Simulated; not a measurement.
# Ni2Si2Nd, r2SCAN: a self-consistent calculation at fixed positions

Program: an electronic-structure code (development build), plane waves with its own PAW datasets. The cell is strained, with displaced atoms. It was generated, and needn't be a real material.

## Input

Lengths are in Å, energies in eV and positions fractional. Keys for the starting density, mixing and convergence are left out.

```yaml
crystal:
  lattice:
    - [0.045759, 4.024814, 0.011823]
    - [3.927539, 0.045759, -0.020035]
    - [2.01052, 2.0212, -4.847147]
  atoms:
    - { symbol: Ni, position: [0.685341, 0.195246, 0.522679] }
    - { symbol: Ni, position: [0.220915, 0.826265, 0.439855] }
    - { symbol: Si, position: [0.383606, 0.423879, 0.169566] }
    - { symbol: Si, position: [0.649088, 0.655518, 0.809796] }
    - { symbol: Nd, position: [0.027354, 0.944719, 0.004349] }
kpoints:
  mp_grid: { grid: [5, 5, 4], shift: [0.0, 0.0, 0.5] }
magnetization:
  spin_polarized: true
scf:
  occupations: { method: gaussian, width: 0.0717 }
hamiltonian:
  pseudopotentials: { kind: paw }
  xc: r2scan
basis:
  ecutwfc: 500
```

## Result

- Free energy: -20312.4721 eV per cell, -4062.4944 eV per atom (its zero depends on the PAW datasets)
- Energy extrapolated to zero smearing: -20312.4685 eV per cell
- Valence electrons: 58
- k-points at the start of the run: 50
- Spin: collinear
- Total spin moment of the cell: about 3.2 μB

Electrons near each atom are the smooth valence density's integral over a sphere (radii in Å: Ni 1.38, Si 1.40, Nd 1.40). The spheres may overlap, only waves up to 11 Å⁻¹ are summed, and the values aren't ionic charges. The spin moments are the program's own, from other spheres that don't overlap.

| Atom | Electrons | Spin moment, μB |
|---|---|---|
| Ni 1 | 17.78 | 0.06 |
| Ni 2 | 17.83 | 0.05 |
| Si 3 | 4.36 | -0.01 |
| Si 4 | 4.41 | -0.01 |
| Nd 5 | 11.83 | 2.94 |

Long-wave Fourier components of the smooth valence density, as its integral over the cell times exp(-iG·r), in electrons:

| h k l | d, Å | Re | Im |
|---|---|---|---|
| 0 0 1 | 4.843 | -18.5 | -3.78 |
| 1 0 0 | 3.724 | 2.50 | -2.16 |
| 1 0 1 | 3.708 | 0.53 | -3.31 |
| 0 1 1 | 3.652 | 0.02 | 3.00 |
| 0 1 0 | 3.626 | 17.0 | 2.67 |
| 1 1 1 | 2.843 | -16.4 | -8.35 |
| 1 -1 0 | 2.779 | -16.6 | -11.5 |
| 1 0 -1 | 2.526 | 14.3 | 0.80 |
| 1 0 2 | 2.511 | 13.1 | 3.88 |
| 0 1 2 | 2.506 | 1.89 | 1.03 |
| 0 1 -1 | 2.482 | -10.4 | 4.57 |
| 1 1 2 | 2.455 | 27.5 | 11.3 |
| 1 1 0 | 2.449 | 25.3 | 5.57 |
| 1 -1 -1 | 2.422 | 28.0 | 3.67 |

This state isn't known to be the ground state. An open f shell has many self-consistent states, and a run often ends in a higher one.
